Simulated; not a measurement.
# KF3Cs, PBE: a self-consistent calculation at fixed positions

Program: an electronic-structure code (development build), plane waves with its own PAW datasets. The cell is a known structure type with other elements put in, then strained and with its atoms displaced. It was generated, and needn't be a real material.

## Input

Lengths are in Å, energies in eV and positions fractional. Keys for the starting density, mixing and convergence are left out.

```yaml
crystal:
  lattice:
    - [4.614109, 0.007031, 0.002978]
    - [0.007031, 4.643368, -0.000228]
    - [0.002978, -0.000228, 4.62049]
  atoms:
    - { symbol: K, position: [0.002944, 0.986477, 0.000829] }
    - { symbol: F, position: [0.001001, 0.496457, 0.493893] }
    - { symbol: F, position: [0.49488, 0.005779, 0.495153] }
    - { symbol: F, position: [0.489834, 0.503323, 0.004448] }
    - { symbol: Cs, position: [0.50645, 0.493783, 0.498473] }
kpoints:
  mp_grid: { grid: [4, 4, 4], shift: [0.5, 0.5, 0.5] }
magnetization:
  spin_polarized: false
scf:
  occupations: { method: fermi_dirac }
  lower_state_search: "off"
hamiltonian:
  pseudopotentials: { kind: paw }
  xc: pbe
basis:
  ecutwfc: 420
```

## Result

- Free energy: -9633.4550 eV per cell, -1926.6910 eV per atom (its zero depends on the PAW datasets)
- Energy extrapolated to zero smearing: -9633.3723 eV per cell
- Valence electrons: 39
- k-points at the start of the run: 32
- Spin: not polarised

Electrons near each atom are the smooth valence density's integral over a sphere (radii in Å: K 1.40, F 0.96, Cs 1.40). The spheres may overlap, only waves up to 11 Å⁻¹ are summed, and the values aren't ionic charges.

| Atom | Electrons |
|---|---|
| K 1 | 7.77 |
| F 2 | 6.68 |
| F 3 | 6.68 |
| F 4 | 6.68 |
| Cs 5 | 6.93 |

Long-wave Fourier components of the smooth valence density, as its integral over the cell times exp(-iG·r), in electrons:

| h k l | d, Å | Re | Im |
|---|---|---|---|
| 0 1 0 | 4.643 | -5.32 | 0.12 |
| 0 0 1 | 4.620 | -5.29 | -0.71 |
| 1 0 0 | 4.614 | -5.27 | -0.57 |
| 1 1 0 | 3.278 | 3.18 | 0.52 |
| 0 1 -1 | 3.275 | 3.17 | 0.85 |
| 0 1 1 | 3.275 | 3.16 | 1.25 |
| 1 -1 0 | 3.268 | 3.13 | -0.58 |
| 1 0 1 | 3.267 | 3.17 | -0.28 |
| 1 0 -1 | 3.263 | 3.20 | -0.50 |
| 1 1 1 | 2.675 | 17.6 | 0.77 |
| 1 1 -1 | 2.672 | 17.6 | 0.42 |
| 1 -1 1 | 2.669 | 17.6 | 0.52 |
| 1 -1 -1 | 2.667 | 17.6 | 0.18 |
| 0 2 0 | 2.322 | 18.9 | 0.42 |

This state isn't known to be the ground state.
